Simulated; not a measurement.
# Au5Dy, PBE +U: a self-consistent calculation at fixed positions

Program: an electronic-structure code (development build), plane waves with its own PAW datasets. The cell is a known structure type with other elements put in, then strained and with its atoms displaced. It was generated, and needn't be a real material.

## Input

Lengths are in Å, energies in eV and positions fractional. Keys for the starting density, mixing and convergence are left out.

```yaml
crystal:
  lattice:
    - [2.850676, 4.815923, 0.089223]
    - [-2.784366, 4.77764, 0.041901]
    - [0.038311, 0.061289, 4.820008]
  atoms:
    - { symbol: Au, position: [0.350017, 0.329667, 0.988942] }
    - { symbol: Au, position: [0.664784, 0.663057, 0.005968] }
    - { symbol: Au, position: [0.513614, 0.492108, 0.490452] }
    - { symbol: Au, position: [0.496914, 0.003596, 0.486539] }
    - { symbol: Au, position: [0.987712, 0.490424, 0.509477] }
    - { symbol: Dy, position: [0.993925, 0.008767, 0.991898], spin: 5.0 }
kpoints:
  mp_grid: { grid: [4, 4, 4], shift: [0.5, 0.5, 0.0] }
magnetization:
  spin_polarized: true
scf:
  occupations: { method: fermi_dirac }
hamiltonian:
  pseudopotentials: { kind: paw }
  xc: pbe
  hubbard:
    projectors: all-electron-ortho-atomic
    sites: [{ species: Dy, l: f, u: 6.96, j: 0.46 }]
basis:
  ecutwfc: 420
```

## Result

- Free energy: -76354.3499 eV per cell, -12725.7250 eV per atom (its zero depends on the PAW datasets)
- Energy extrapolated to zero smearing: -76354.3251 eV per cell
- Valence electrons: 115
- k-points at the start of the run: 32
- Spin: collinear
- Total spin moment of the cell: about 4.0 μB

Electrons near each atom are the smooth valence density's integral over a sphere (radii in Å: Au 1.40, Dy 1.40). The spheres may overlap, only waves up to 11 Å⁻¹ are summed, and the values aren't ionic charges. The spin moments are the program's own, from other spheres that don't overlap.

| Atom | Electrons | Spin moment, μB |
|---|---|---|
| Au 1 | 17.80 | -0.01 |
| Au 2 | 17.83 | -0.01 |
| Au 3 | 17.90 | 0.00 |
| Au 4 | 17.85 | 0.00 |
| Au 5 | 17.84 | 0.00 |
| Dy 6 | 17.85 | 4.01 |

Eigenvalues of the Hubbard occupation matrices (spin up; spin down):

- Dy 6 4f: 0.99 1.00 1.00 1.00 1.00 1.00 1.00; 0.00 0.00 0.00 0.00 0.99 0.99 0.99

Long-wave Fourier components of the smooth valence density, as its integral over the cell times exp(-iG·r), in electrons:

| h k l | d, Å | Re | Im |
|---|---|---|---|
| 1 0 0 | 4.886 | -16.6 | 3.67 |
| 0 1 0 | 4.830 | -15.0 | -3.34 |
| 0 0 1 | 4.818 | 0.73 | 0.00 |
| 1 1 0 | 4.795 | -13.2 | -2.58 |
| 1 0 1 | 3.479 | 13.8 | 2.46 |
| 1 1 1 | 3.444 | 13.9 | 2.34 |
| 0 1 -1 | 3.412 | 12.6 | 1.24 |
| 0 1 1 | 3.410 | 15.0 | 0.10 |
| 1 0 -1 | 3.385 | 11.4 | -3.69 |
| 1 1 -1 | 3.355 | 16.0 | 2.10 |
| 1 -1 0 | 2.817 | 22.9 | -2.53 |
| 2 1 0 | 2.796 | 23.2 | -2.10 |
| 1 2 0 | 2.765 | 22.5 | 1.37 |
| 2 1 1 | 2.452 | 39.2 | -0.31 |

This state isn't known to be the ground state. An open f shell has many self-consistent states, and a run often ends in a higher one.
